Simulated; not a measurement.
# Zn4Ag4F12CoCl2, PBEsol: a self-consistent calculation at fixed positions

Program: an electronic-structure code (development build), plane waves with its own PAW datasets. The cell is a stack of two films. It was generated, and needn't be a real material.

## Input

Lengths are in Å, energies in eV and positions fractional. Keys for the starting density, mixing and convergence are left out.

```yaml
crystal:
  lattice:
    - [5.867091, -0.053528, 0.031508]
    - [0.034121, -3.755043, -0.003341]
    - [0.077659, 0.012919, 14.292454]
  atoms:
    - { symbol: Zn, position: [0.950175, 0.701909, 0.041706] }
    - { symbol: Zn, position: [0.468422, 0.691371, 0.242135] }
    - { symbol: Zn, position: [0.946367, 0.717751, 0.420334] }
    - { symbol: Zn, position: [0.459027, 0.69415, 0.612522] }
    - { symbol: Ag, position: [0.470884, 0.207525, 0.046195] }
    - { symbol: Ag, position: [0.947051, 0.202201, 0.238885] }
    - { symbol: Ag, position: [0.461576, 0.208234, 0.425698] }
    - { symbol: Ag, position: [0.945687, 0.221162, 0.61179] }
    - { symbol: F, position: [0.958517, 0.204002, 0.042952] }
    - { symbol: F, position: [0.434863, 0.21541, 0.237451] }
    - { symbol: F, position: [0.94884, 0.212829, 0.4234] }
    - { symbol: F, position: [0.472639, 0.215483, 0.611672] }
    - { symbol: F, position: [0.199404, 0.7012, 0.148273] }
    - { symbol: F, position: [0.700617, 0.695287, 0.332284] }
    - { symbol: F, position: [0.221995, 0.702198, 0.52354] }
    - { symbol: F, position: [0.705815, 0.715047, 0.709629] }
    - { symbol: F, position: [0.689465, 0.743456, 0.138187] }
    - { symbol: F, position: [0.21707, 0.704242, 0.326316] }
    - { symbol: F, position: [0.700939, 0.716532, 0.519842] }
    - { symbol: F, position: [0.215187, 0.743352, 0.710064] }
    - { symbol: Co, position: [0.550262, 0.426259, 0.910408] }
    - { symbol: Cl, position: [0.239484, 0.393111, 0.814008] }
    - { symbol: Cl, position: [0.7289, 0.912962, 0.80316] }
kpoints:
  mp_grid: { grid: [3, 5, 2], shift: [0.5, 0.5, 0.0] }
magnetization:
  spin_polarized: false
scf:
  occupations: { method: fermi_dirac }
  lower_state_search: "off"
hamiltonian:
  pseudopotentials: { kind: paw }
  xc: pbesol
basis:
  ecutwfc: 420
```

## Result

- Free energy: -60022.8403 eV per cell, -2609.6887 eV per atom (its zero depends on the PAW datasets)
- Energy extrapolated to zero smearing: -60022.6567 eV per cell
- Valence electrons: 239
- k-points at the start of the run: 16
- Spin: not polarised

Electrons near each atom are the smooth valence density's integral over a sphere (radii in Å: Zn 1.40, Ag 1.40, F 0.96, Co 1.39, Cl 1.28). The spheres may overlap, only waves up to 11 Å⁻¹ are summed, and the values aren't ionic charges.

| Atom | Electrons |
|---|---|
| Zn 1 | 11.57 |
| Zn 2 | 12.51 |
| Zn 3 | 12.07 |
| Zn 4 | 12.47 |
| Ag 5 | 18.03 |
| Ag 6 | 17.72 |
| Ag 7 | 17.74 |
| Ag 8 | 17.70 |
| F 9 | 6.71 |
| F 10 | 6.76 |
| F 11 | 6.75 |
| F 12 | 6.76 |
| F 13 | 6.67 |
| F 14 | 6.74 |
| F 15 | 6.69 |
| F 16 | 6.89 |
| F 17 | 6.69 |
| F 18 | 6.71 |
| F 19 | 6.71 |
| F 20 | 6.66 |
| Co 21 | 16.49 |
| Cl 22 | 6.13 |
| Cl 23 | 6.92 |

Long-wave Fourier components of the smooth valence density, as its integral over the cell times exp(-iG·r), in electrons:

| h k l | d, Å | Re | Im |
|---|---|---|---|
| 0 0 1 | 14.292 | -19.4 | -26.6 |
| 0 0 2 | 7.146 | 9.56 | -18.2 |
| 1 0 0 | 5.866 | -19.1 | 9.80 |
| 1 0 1 | 5.447 | -12.3 | -4.61 |
| 1 0 -1 | 5.406 | -8.51 | 10.9 |
| 0 0 3 | 4.764 | 14.9 | 5.15 |
| 1 0 2 | 4.558 | -8.47 | -5.53 |
| 1 0 -2 | 4.510 | -2.80 | 15.5 |
| 0 1 0 | 3.755 | -13.4 | -4.23 |
| 1 0 3 | 3.718 | 2.09 | -12.0 |
| 1 0 -3 | 3.679 | 3.48 | 16.8 |
| 0 1 -1 | 3.633 | -5.81 | -4.02 |
| 0 1 1 | 3.630 | -8.48 | -18.1 |
| 0 0 4 | 3.573 | -3.32 | -0.13 |

This state isn't known to be the ground state.
